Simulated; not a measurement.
# O6Li7Sb, PBE: a self-consistent calculation at fixed positions

Program: an electronic-structure code (development build), plane waves with its own PAW datasets. The cell is a slab in vacuum. It was generated, and needn't be a real material.

## Input

Lengths are in Å, energies in eV and positions fractional. Keys for the starting density, mixing and convergence are left out.

```yaml
crystal:
  lattice:
    - [5.256992, 0.0, 0.0]
    - [-0.328267, 5.947511, 0.0]
    - [0.0, 0.0, 20.44012638]
  atoms:
    - { symbol: O, position: [0.607727, 0.557626, 0.53694893] }
    - { symbol: O, position: [0.034909, 0.401127, 0.47287285] }
    - { symbol: O, position: [0.550021, 0.285627, 0.42739337] }
    - { symbol: Li, position: [0.930704, 0.626309, 0.52809047] }
    - { symbol: Li, position: [0.391231, 0.760921, 0.5841513] }
    - { symbol: Li, position: [0.396944, 0.484443, 0.47358967] }
    - { symbol: O, position: [0.424045, 0.042023, 0.5342099] }
    - { symbol: O, position: [0.354952, 0.766509, 0.4158487] }
    - { symbol: O, position: [0.914461, 0.938982, 0.48319514] }
    - { symbol: Li, position: [0.585065, 0.857409, 0.48409243] }
    - { symbol: Li, position: [0.031107, 0.717026, 0.42547052] }
    - { symbol: Li, position: [0.087733, 0.016701, 0.5539484] }
    - { symbol: Li, position: [0.238632, 0.092559, 0.44269321] }
    - { symbol: Sb, position: [0.729544, 0.238042, 0.5097196] }
kpoints:
  mp_grid: { grid: [4, 3, 1], shift: [0.5, 0.0, 0.0] }
magnetization:
  spin_polarized: false
scf:
  occupations: { method: fermi_dirac }
  lower_state_search: "off"
hamiltonian:
  pseudopotentials: { kind: paw }
  xc: pbe
efield:
  axis: 3
  dipole_correction: true
basis:
  ecutwfc: 420
```

## Result

- Free energy: -11323.9249 eV per cell, -808.8518 eV per atom (its zero depends on the PAW datasets)
- Energy extrapolated to zero smearing: -11323.8249 eV per cell
- Valence electrons: 72
- k-points at the start of the run: 6
- Spin: not polarised

Electrons near each atom are the smooth valence density's integral over a sphere (radii in Å: O 0.95, Li 1.40, Sb 1.40). The spheres may overlap, only waves up to 11 Å⁻¹ are summed, and the values aren't ionic charges.

| Atom | Electrons |
|---|---|
| O 1 | 5.71 |
| O 2 | 5.67 |
| O 3 | 5.65 |
| Li 4 | 4.18 |
| Li 5 | 3.01 |
| Li 6 | 4.80 |
| O 7 | 5.73 |
| O 8 | 5.49 |
| O 9 | 5.72 |
| Li 10 | 4.80 |
| Li 11 | 3.84 |
| Li 12 | 3.99 |
| Li 13 | 3.29 |
| Sb 14 | 13.72 |

Long-wave Fourier components of the smooth valence density, as its integral over the cell times exp(-iG·r), in electrons:

| h k l | d, Å | Re | Im |
|---|---|---|---|
| 0 0 1 | 20.440 | -68.3 | -4.11 |
| 0 0 2 | 10.220 | 57.9 | 6.86 |
| 0 0 3 | 6.813 | -43.7 | -7.33 |
| 0 1 0 | 5.947 | 2.56 | -6.52 |
| 0 1 1 | 5.711 | -2.35 | 7.88 |
| 0 1 -1 | 5.711 | -2.57 | 6.22 |
| 1 0 0 | 5.249 | -8.85 | 7.15 |
| 0 1 2 | 5.140 | 2.15 | -9.90 |
| 0 1 -2 | 5.140 | 2.24 | -6.87 |
| 0 0 4 | 5.110 | 28.7 | 5.38 |
| 1 0 1 | 5.084 | 5.05 | -7.74 |
| 1 0 -1 | 5.084 | 10.3 | -7.96 |
| 1 0 2 | 4.669 | 0.14 | 9.98 |
| 1 0 -2 | 4.669 | -9.32 | 9.39 |

This state isn't known to be the ground state.
